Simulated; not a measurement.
# Ge4Mo2, a composed functional: a self-consistent calculation at fixed positions

Program: an electronic-structure code (development build), plane waves with its own PAW datasets. The cell is a known structure type with other elements put in, at an estimated volume. It was generated, and needn't be a real material.

## Input

Lengths are in Å, energies in eV and positions fractional. Keys for the starting density, mixing and convergence are left out.

```yaml
crystal:
  lattice:
    - [5.26824376, 0.0, 0.0]
    - [0.0, 5.9285559, 0.0]
    - [0.0, 0.0, 2.84798769]
  atoms:
    - { symbol: Ge, position: [0.18, 0.36, 0.0], spin: 0.0 }
    - { symbol: Ge, position: [0.82, 0.64, 0.0], spin: 0.0 }
    - { symbol: Ge, position: [0.68, 0.14, 0.5], spin: 0.0 }
    - { symbol: Ge, position: [0.32, 0.86, 0.5], spin: 0.0 }
    - { symbol: Mo, position: [0.0, 0.0, 0.0], spin: 2.0 }
    - { symbol: Mo, position: [0.5, 0.5, 0.5], spin: 2.0 }
kpoints:
  mp_grid: { grid: [4, 3, 6], shift: [0, 0, 0] }
magnetization:
  spin_polarized: true
scf:
  occupations: { method: fermi_dirac }
hamiltonian:
  pseudopotentials: { kind: paw }
  xc: { preset: r2scan0, exx: 0.257 }
basis:
  ecutwfc: 500
```

## Result

- Free energy: -27132.8859 eV per cell, -4522.1476 eV per atom (its zero depends on the PAW datasets)
- Energy extrapolated to zero smearing: -27132.8718 eV per cell
- Valence electrons: 84
- k-points at the start of the run: 24
- Spin: collinear
- Total spin moment of the cell: about 2.7 μB

Electrons near each atom are the smooth valence density's integral over a sphere (radii in Å: Ge 1.40, Mo 1.40). The spheres may overlap, only waves up to 11 Å⁻¹ are summed, and the values aren't ionic charges. The spin moments are the program's own, from other spheres that don't overlap.

| Atom | Electrons | Spin moment, μB |
|---|---|---|
| Ge 1 | 13.58 | 0.02 |
| Ge 2 | 13.58 | 0.02 |
| Ge 3 | 13.58 | 0.02 |
| Ge 4 | 13.58 | 0.02 |
| Mo 5 | 13.45 | 0.82 |
| Mo 6 | 13.45 | 0.82 |

Long-wave Fourier components of the smooth valence density, as its integral over the cell times exp(-iG·r), in electrons:

| h k l | d, Å | Re | Im |
|---|---|---|---|
| 1 1 0 | 3.938 | 7.66 | 0.00 |
| 1 -1 0 | 3.938 | 7.66 | 0.00 |
| 0 2 0 | 2.964 | 8.19 | 0.00 |
| 2 0 0 | 2.634 | -9.53 | 0.00 |
| 1 2 0 | 2.583 | 31.5 | 0.00 |
| 1 -2 0 | 2.583 | -31.5 | 0.00 |
| 0 1 1 | 2.567 | -9.47 | 0.00 |
| 0 1 -1 | 2.567 | -9.47 | 0.00 |
| 1 0 1 | 2.505 | 27.1 | 0.00 |
| 1 0 -1 | 2.505 | 27.1 | 0.00 |
| 2 1 0 | 2.407 | -19.9 | 0.00 |
| 2 -1 0 | 2.407 | 19.9 | 0.00 |
| 1 1 1 | 2.308 | -22.7 | 0.00 |
| 1 1 -1 | 2.308 | -22.7 | 0.00 |

This state isn't known to be the ground state.
